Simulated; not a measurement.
# Al2H6, a composed functional: a self-consistent calculation at fixed positions

Program: an electronic-structure code (development build), plane waves with its own PAW datasets. The cell is strained, with displaced atoms. It was generated, and needn't be a real material.

## Input

Lengths are in Å, energies in eV and positions fractional. Keys for the starting density, mixing and convergence are left out.

```yaml
crystal:
  lattice:
    - [2.282715, 3.949561, -0.014758]
    - [-2.257392, 3.934941, -0.000256]
    - [-0.021265, -2.635832, 4.006027]
  atoms:
    - { symbol: Al, position: [0.99941, 0.001218, 0.999605] }
    - { symbol: Al, position: [0.496092, 0.493785, 0.496873] }
    - { symbol: H, position: [0.862142, 0.629529, 0.738742] }
    - { symbol: H, position: [0.257374, 0.878726, 0.751147] }
    - { symbol: H, position: [0.613552, 0.245107, 0.743717] }
    - { symbol: H, position: [0.124955, 0.370968, 0.247408] }
    - { symbol: H, position: [0.737172, 0.134611, 0.25364] }
    - { symbol: H, position: [0.366973, 0.75218, 0.243576] }
kpoints:
  mp_grid: { grid: [3, 3, 3], shift: [0, 0, 0] }
magnetization:
  spin_polarized: false
scf:
  occupations: { method: cold, width: 0.2335 }
hamiltonian:
  pseudopotentials: { kind: paw }
  xc:
    exchange: pbe
    correlation: pbe
    exx: { coeff: 0.319, omega: 0.134 }
basis:
  ecutwfc: 420
```

## Result

The hybrid ran on the mesh above. Its free energy and density were then corrected to a 5×5×5 mesh, by adding the change that a PBE run showed between the two meshes.

- Free energy: -1171.6853 eV per cell, -146.4607 eV per atom (its zero depends on the PAW datasets)
- Valence electrons: 12
- k-points at the start of the run: 14
- Spin: not polarised

Electrons near each atom are the smooth valence density's integral over a sphere (radii in Å: Al 1.40, H 0.66). The spheres may overlap, only waves up to 11 Å⁻¹ are summed, and the values aren't ionic charges.

| Atom | Electrons |
|---|---|
| Al 1 | 2.29 |
| Al 2 | 2.36 |
| H 3 | 0.73 |
| H 4 | 0.72 |
| H 5 | 0.73 |
| H 6 | 0.74 |
| H 7 | 0.73 |
| H 8 | 0.73 |

Long-wave Fourier components of the smooth valence density, as its integral over the cell times exp(-iG·r), in electrons:

| h k l | d, Å | Re | Im |
|---|---|---|---|
| 0 0 1 | 4.001 | -0.07 | -0.02 |
| 1 0 0 | 3.740 | -0.18 | -0.05 |
| 0 1 0 | 3.733 | 0.04 | -0.09 |
| 1 0 -1 | 3.308 | 1.92 | -0.04 |
| 1 1 0 | 3.289 | 1.80 | 0.02 |
| 0 1 -1 | 3.279 | 1.94 | -0.01 |
| 1 1 -2 | 2.392 | -0.40 | -0.05 |
| 0 1 1 | 2.388 | -0.55 | 0.08 |
| 1 0 1 | 2.380 | -0.57 | -0.19 |
| 2 1 -1 | 2.281 | -1.65 | -0.06 |
| 1 -1 0 | 2.270 | -1.69 | -0.11 |
| 1 2 -1 | 2.268 | -1.71 | -0.01 |
| 1 0 -2 | 2.058 | 0.11 | 0.02 |
| 1 1 1 | 2.047 | 0.04 | -0.10 |

This state isn't known to be the ground state.
